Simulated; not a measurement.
# Ni2O6Y2, PBE: a self-consistent calculation at fixed positions

Program: an electronic-structure code (development build), plane waves with its own PAW datasets. The cell is a known structure type with other elements put in, at an estimated volume. It was generated, and needn't be a real material.

## Input

Lengths are in Å, energies in eV and positions fractional. Keys for the starting density, mixing and convergence are left out.

```yaml
crystal:
  lattice:
    - [3.86499463, 0.0, 0.0]
    - [0.0, 3.86499463, 0.0]
    - [0.0, 0.0, 7.72998925]
  atoms:
    - { symbol: Ni, position: [0.0, 0.0, 0.0], spin: 2.0 }
    - { symbol: Ni, position: [0.0, 0.0, 0.5], spin: 2.0 }
    - { symbol: O, position: [0.5, 0.0, 0.0] }
    - { symbol: O, position: [0.5, 0.0, 0.5] }
    - { symbol: O, position: [0.0, 0.5, 0.0] }
    - { symbol: O, position: [0.0, 0.5, 0.5] }
    - { symbol: O, position: [0.0, 0.0, 0.25] }
    - { symbol: O, position: [0.0, 0.0, 0.75] }
    - { symbol: "Y", position: [0.5, 0.5, 0.25] }
    - { symbol: "Y", position: [0.5, 0.5, 0.75] }
kpoints:
  mp_grid: { grid: [5, 5, 3], shift: [0.0, 0.0, 0.0] }
magnetization:
  spin_polarized: true
scf:
  occupations: { method: fermi_dirac, width: 0.079 }
hamiltonian:
  pseudopotentials: { kind: paw }
  xc: pbe
basis:
  ecutwfc: 420
```

## Result

- Free energy: -22785.9853 eV per cell, -2278.5985 eV per atom (its zero depends on the PAW datasets)
- Energy extrapolated to zero smearing: -22785.9772 eV per cell
- Valence electrons: 94
- k-points at the start of the run: 12
- Spin: collinear, with every site's spin moment under 0.01 μB

Electrons near each atom are the smooth valence density's integral over a sphere (radii in Å: Ni 1.38, O 0.95, Y 1.40). The spheres may overlap, only waves up to 11 Å⁻¹ are summed, and the values aren't ionic charges.

| Atom | Electrons |
|---|---|
| Ni 1 | 18.57 |
| Ni 2 | 18.57 |
| O 3 | 5.64 |
| O 4 | 5.64 |
| O 5 | 5.64 |
| O 6 | 5.64 |
| O 7 | 5.64 |
| O 8 | 5.64 |
| Y 9 | 8.47 |
| Y 10 | 8.47 |

Long-wave Fourier components of the smooth valence density, as the integral over the cell of the density times exp(-iG·r), in electrons:

| h k l | d, Å | Re | Im |
|---|---|---|---|
| 0 1 0 | 3.865 | 26.7 | 0.00 |
| 1 0 0 | 3.865 | 26.7 | 0.00 |
| 0 0 2 | 3.865 | 26.7 | 0.00 |
| 1 1 0 | 2.733 | 26.5 | 0.00 |
| 1 -1 0 | 2.733 | 26.5 | 0.00 |
| 0 1 2 | 2.733 | 26.5 | 0.00 |
| 0 1 -2 | 2.733 | 26.5 | 0.00 |
| 1 0 2 | 2.733 | 26.5 | 0.00 |
| 1 0 -2 | 2.733 | 26.5 | 0.00 |
| 1 1 2 | 2.232 | -4.94 | 0.00 |
| 1 1 -2 | 2.232 | -4.94 | 0.00 |
| 1 -1 2 | 2.232 | -4.94 | 0.00 |
| 1 -1 -2 | 2.232 | -4.94 | 0.00 |
| 0 2 0 | 1.933 | 42.6 | 0.00 |

This state isn't known to be the ground state.
